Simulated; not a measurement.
# Co2Sn4O8, a composed functional: a self-consistent calculation at fixed positions

Program: an electronic-structure code (development build), plane waves with its own PAW datasets. The cell is a known structure type with other elements put in, at an estimated volume. It was generated, and needn't be a real material.

## Input

Lengths are in Å, energies in eV and positions fractional. Keys for the starting density, mixing and convergence are left out.

```yaml
crystal:
  lattice:
    - [0.0, 4.532962, 4.532962]
    - [4.532962, 0.0, 4.532962]
    - [4.532962, 4.532962, 0.0]
  atoms:
    - { symbol: Co, position: [0.125, 0.125, 0.125] }
    - { symbol: Co, position: [0.875, 0.875, 0.875] }
    - { symbol: Sn, position: [0.5, 0.5, 0.5] }
    - { symbol: Sn, position: [0.0, 0.5, 0.5] }
    - { symbol: Sn, position: [0.5, 0.5, 0.0] }
    - { symbol: Sn, position: [0.5, 0.0, 0.5] }
    - { symbol: O, position: [0.2633, 0.2633, 0.2633] }
    - { symbol: O, position: [0.2899, 0.7367, 0.7367] }
    - { symbol: O, position: [0.2633, 0.2633, 0.7101] }
    - { symbol: O, position: [0.7367, 0.2899, 0.7367] }
    - { symbol: O, position: [0.7101, 0.2633, 0.2633] }
    - { symbol: O, position: [0.7367, 0.7367, 0.7367] }
    - { symbol: O, position: [0.2633, 0.7101, 0.2633] }
    - { symbol: O, position: [0.7367, 0.7367, 0.2899] }
kpoints:
  mp_grid: { grid: [4, 4, 4], shift: [0.0, 0.0, 0.0] }
magnetization:
  spin_polarized: false
scf:
  occupations: { method: fermi_dirac }
  lower_state_search: "off"
hamiltonian:
  pseudopotentials: { kind: paw }
  xc: { exchange: { b88: 0.33, slater: 0.67 }, correlation: pbe }
basis:
  ecutwfc: 420
```

## Result

- Free energy: -38143.2961 eV per cell, -2724.5212 eV per atom (its zero depends on the PAW datasets)
- Energy extrapolated to zero smearing: -38143.0100 eV per cell
- Valence electrons: 138
- k-points at the start of the run: 8
- Spin: not polarised

Electrons near each atom are the smooth valence density's integral over a sphere (radii in Å: Co 1.39, Sn 1.40, O 0.95). The spheres may overlap, only waves up to 11 Å⁻¹ are summed, and the values aren't ionic charges.

| Atom | Electrons |
|---|---|
| Co 1 | 16.23 |
| Co 2 | 16.23 |
| Sn 3 | 12.58 |
| Sn 4 | 12.58 |
| Sn 5 | 12.58 |
| Sn 6 | 12.58 |
| O 7 | 5.63 |
| O 8 | 5.63 |
| O 9 | 5.63 |
| O 10 | 5.63 |
| O 11 | 5.63 |
| O 12 | 5.63 |
| O 13 | 5.63 |
| O 14 | 5.63 |

Long-wave Fourier components of the smooth valence density, as its integral over the cell times exp(-iG·r), in electrons:

| h k l | d, Å | Re | Im |
|---|---|---|---|
| 0 0 1 | 5.234 | -6.35 | 0.00 |
| 0 1 0 | 5.234 | -6.35 | 0.00 |
| 1 0 0 | 5.234 | -6.35 | 0.00 |
| 1 1 1 | 5.234 | 6.35 | 0.00 |
| 0 1 -1 | 3.205 | 27.1 | 0.00 |
| 1 0 -1 | 3.205 | 27.1 | 0.00 |
| 1 1 2 | 3.205 | -27.1 | 0.00 |
| 1 -1 0 | 3.205 | 27.1 | 0.00 |
| 1 2 1 | 3.205 | -27.1 | 0.00 |
| 2 1 1 | 3.205 | -27.1 | 0.00 |
| 0 1 2 | 2.733 | -30.3 | 0.00 |
| 0 2 1 | 2.733 | -30.3 | 0.00 |
| 1 0 2 | 2.733 | -30.3 | 0.00 |
| 1 -1 1 | 2.733 | 30.3 | 0.00 |

This state isn't known to be the ground state.
